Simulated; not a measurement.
# Te4NiAl2, a composed functional: a self-consistent calculation at fixed positions

Program: an electronic-structure code (development build), plane waves with its own PAW datasets. The cell is a known structure type with other elements put in, then strained and with its atoms displaced. It was generated, and needn't be a real material.

## Input

Lengths are in Å, energies in eV and positions fractional. Keys for the starting density, mixing and convergence are left out.

```yaml
crystal:
  lattice:
    - [0.055869, 5.771354, -0.142439]
    - [5.669378, 0.055869, 0.037063]
    - [2.82498, 3.058278, -6.019677]
  atoms:
    - { symbol: Te, position: [0.371626, 0.390547, 0.741834] }
    - { symbol: Te, position: [0.61862, 0.155243, 0.241231] }
    - { symbol: Te, position: [0.838187, 0.828513, 0.77026] }
    - { symbol: Te, position: [0.11957, 0.637255, 0.262346] }
    - { symbol: Ni, position: [0.016848, 0.977386, 0.024774] }
    - { symbol: Al, position: [0.742265, 0.24463, 0.543845] }
    - { symbol: Al, position: [0.477685, 0.480779, 0.003679] }
kpoints:
  mp_grid: { grid: [2, 2, 2], shift: [0, 0, 0] }
magnetization:
  spin_polarized: false
scf:
  occupations: { method: fermi_dirac }
hamiltonian:
  pseudopotentials: { kind: paw }
  xc:
    exchange: pbe
    correlation: pbe
    exx: { coeff: 0.278, omega: 0.29 }
basis:
  ecutwfc: 420
```

## Result

The hybrid ran on the mesh above. Its free energy and density were then corrected to a 4×4×3 mesh, by adding the change that a PBE run showed between the two meshes.

- Free energy: -34853.0316 eV per cell, -4979.0045 eV per atom (its zero depends on the PAW datasets)
- Valence electrons: 88
- k-points at the start of the run: 8
- Spin: not polarised

Electrons near each atom are the smooth valence density's integral over a sphere (radii in Å: Te 1.40, Ni 1.38, Al 1.40). The spheres may overlap, only waves up to 11 Å⁻¹ are summed, and the values aren't ionic charges.

| Atom | Electrons |
|---|---|
| Te 1 | 14.36 |
| Te 2 | 14.22 |
| Te 3 | 14.30 |
| Te 4 | 14.30 |
| Ni 5 | 17.60 |
| Al 6 | 2.31 |
| Al 7 | 2.60 |

Long-wave Fourier components of the smooth valence density, as its integral over the cell times exp(-iG·r), in electrons:

| h k l | d, Å | Re | Im |
|---|---|---|---|
| 0 0 1 | 5.961 | 17.2 | -2.18 |
| 1 0 1 | 5.293 | 12.1 | -5.05 |
| 0 1 0 | 5.146 | 9.40 | 2.89 |
| 1 0 0 | 5.093 | 12.1 | 1.28 |
| 0 1 1 | 5.092 | 13.3 | -1.12 |
| 1 1 1 | 4.083 | 15.8 | -8.06 |
| 1 -1 0 | 4.002 | 15.1 | -7.01 |
| 1 1 2 | 3.409 | 15.9 | -45.3 |
| 1 -1 1 | 3.392 | 11.6 | 35.0 |
| 1 0 2 | 3.350 | 13.5 | -2.39 |
| 1 1 0 | 3.330 | 13.3 | 40.1 |
| 0 1 -1 | 3.275 | 17.7 | 7.14 |
| 1 -1 -1 | 3.258 | 20.4 | -41.0 |
| 0 1 2 | 3.233 | 12.0 | -4.05 |

This state isn't known to be the ground state.
